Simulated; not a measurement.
# Au5Ba, r2SCAN: a self-consistent calculation at fixed positions

Program: an electronic-structure code (development build), plane waves with its own PAW datasets. The cell is a known structure type with other elements put in, at an estimated volume, with no exact symmetry. It was generated, and needn't be a real material.

## Input

Lengths are in Å, energies in eV and positions fractional. Keys for the starting density, mixing and convergence are left out.

```yaml
crystal:
  lattice:
    - [2.68329365, 4.7130628, 0.04202423]
    - [-2.79899014, 4.77986073, -0.08215631]
    - [0.0991254, -0.01849584, 4.37964003]
  atoms:
    - { symbol: Au, position: [0.326459, 0.303784, 0.996723] }
    - { symbol: Au, position: [0.693929, 0.655216, 0.038693] }
    - { symbol: Ba, position: [0.046586, 0.015615, 0.020956] }
    - { symbol: Au, position: [0.514586, 0.465957, 0.521626] }
    - { symbol: Au, position: [0.487424, 0.995362, 0.551795] }
    - { symbol: Au, position: [0.999809, 0.458322, 0.514594] }
kpoints:
  mp_grid: { grid: [4, 4, 4], shift: [0.0, 0.5, 0.5] }
magnetization:
  spin_polarized: false
scf:
  occupations: { method: fermi_dirac }
  lower_state_search: "off"
hamiltonian:
  pseudopotentials: { kind: paw }
  xc: r2scan
basis:
  ecutwfc: 500
```

## Result

- Free energy: -71782.1863 eV per cell, -11963.6977 eV per atom (its zero depends on the PAW datasets)
- Energy extrapolated to zero smearing: -71782.1529 eV per cell
- Valence electrons: 105
- k-points at the start of the run: 32
- Spin: not polarised

Electrons near each atom are the smooth valence density's integral over a sphere (radii in Å: Au 1.40, Ba 1.40). The spheres may overlap, only waves up to 11 Å⁻¹ are summed, and the values aren't ionic charges.

| Atom | Electrons |
|---|---|
| Au 1 | 18.29 |
| Au 2 | 18.13 |
| Ba 3 | 7.54 |
| Au 4 | 18.08 |
| Au 5 | 18.24 |
| Au 6 | 18.24 |

Long-wave Fourier components of the smooth valence density, as its integral over the cell times exp(-iG·r), in electrons:

| h k l | d, Å | Re | Im |
|---|---|---|---|
| 0 1 0 | 4.794 | -22.4 | -9.30 |
| 1 1 0 | 4.745 | -28.9 | -7.50 |
| 1 0 0 | 4.695 | -21.9 | -0.76 |
| 0 0 1 | 4.376 | -8.63 | 4.12 |
| 0 1 -1 | 3.304 | 2.06 | 1.08 |
| 1 0 1 | 3.258 | 8.56 | -5.15 |
| 1 1 -1 | 3.229 | 1.70 | 3.10 |
| 1 1 1 | 3.205 | -2.88 | -1.44 |
| 0 1 1 | 3.164 | 8.20 | 5.66 |
| 1 0 -1 | 3.147 | 2.24 | 3.05 |
| 1 2 0 | 2.768 | 11.6 | 3.11 |
| 1 -1 0 | 2.738 | 12.9 | -5.65 |
| 2 1 0 | 2.711 | 12.1 | -2.80 |
| 0 2 0 | 2.397 | 16.9 | 5.78 |

This state isn't known to be the ground state.
